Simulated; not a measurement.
# LiZnP, r2SCAN: a self-consistent calculation at fixed positions

Program: an electronic-structure code (development build), plane waves with its own PAW datasets. The cell is strained, with displaced atoms. It was generated, and needn't be a real material.

## Input

Lengths are in Å, energies in eV and positions fractional. Keys for the starting density, mixing and convergence are left out.

```yaml
crystal:
  lattice:
    - [0.081177, 2.992564, 2.89556]
    - [2.926078, 0.030894, 2.945844]
    - [2.90419, 3.02096, 0.052781]
  atoms:
    - { symbol: Li, position: [0.775508, 0.718599, 0.774356] }
    - { symbol: Zn, position: [0.253952, 0.262049, 0.250244] }
    - { symbol: P, position: [0.012634, 0.992174, 0.003111] }
kpoints:
  mp_grid: { grid: [5, 5, 5], shift: [0.0, 0.5, 0.5] }
magnetization:
  spin_polarized: false
scf:
  occupations: { method: fermi_dirac }
  lower_state_search: "off"
hamiltonian:
  pseudopotentials: { kind: paw }
  xc: r2scan
basis:
  ecutwfc: 500
```

## Result

- Free energy: -4291.8523 eV per cell, -1430.6174 eV per atom (its zero depends on the PAW datasets)
- Energy extrapolated to zero smearing: -4291.8523 eV per cell
- Valence electrons: 20
- k-points at the start of the run: 63
- Spin: not polarised

Electrons near each atom are the smooth valence density's integral over a sphere (radii in Å: Li 1.40, Zn 1.40, P 1.39). The spheres may overlap, only waves up to 11 Å⁻¹ are summed, and the values aren't ionic charges.

| Atom | Electrons |
|---|---|
| Li 1 | 2.87 |
| Zn 2 | 11.25 |
| P 3 | 4.62 |

Long-wave Fourier components of the smooth valence density, as the integral over the cell of the density times exp(-iG·r), in electrons:

| h k l | d, Å | Re | Im |
|---|---|---|---|
| 1 1 1 | 3.435 | 3.07 | 6.88 |
| 0 1 0 | 3.387 | 1.25 | -6.90 |
| 0 0 1 | 3.350 | 2.56 | -7.02 |
| 1 0 0 | 3.307 | 2.29 | -7.11 |
| 1 0 1 | 2.991 | -8.34 | 0.62 |
| 1 1 0 | 2.893 | -8.36 | 0.71 |
| 0 1 1 | 2.873 | -8.36 | 0.61 |
| 1 1 2 | 2.093 | 8.47 | -1.12 |
| 2 1 1 | 2.080 | 8.38 | -1.30 |
| 0 1 -1 | 2.079 | 8.37 | 0.05 |
| 1 2 1 | 2.076 | 8.36 | -1.06 |
| 1 -1 0 | 2.051 | 8.26 | -0.23 |
| 1 0 -1 | 2.003 | 8.17 | -0.18 |
| 2 1 2 | 1.808 | -0.18 | -4.52 |

This state isn't known to be the ground state.
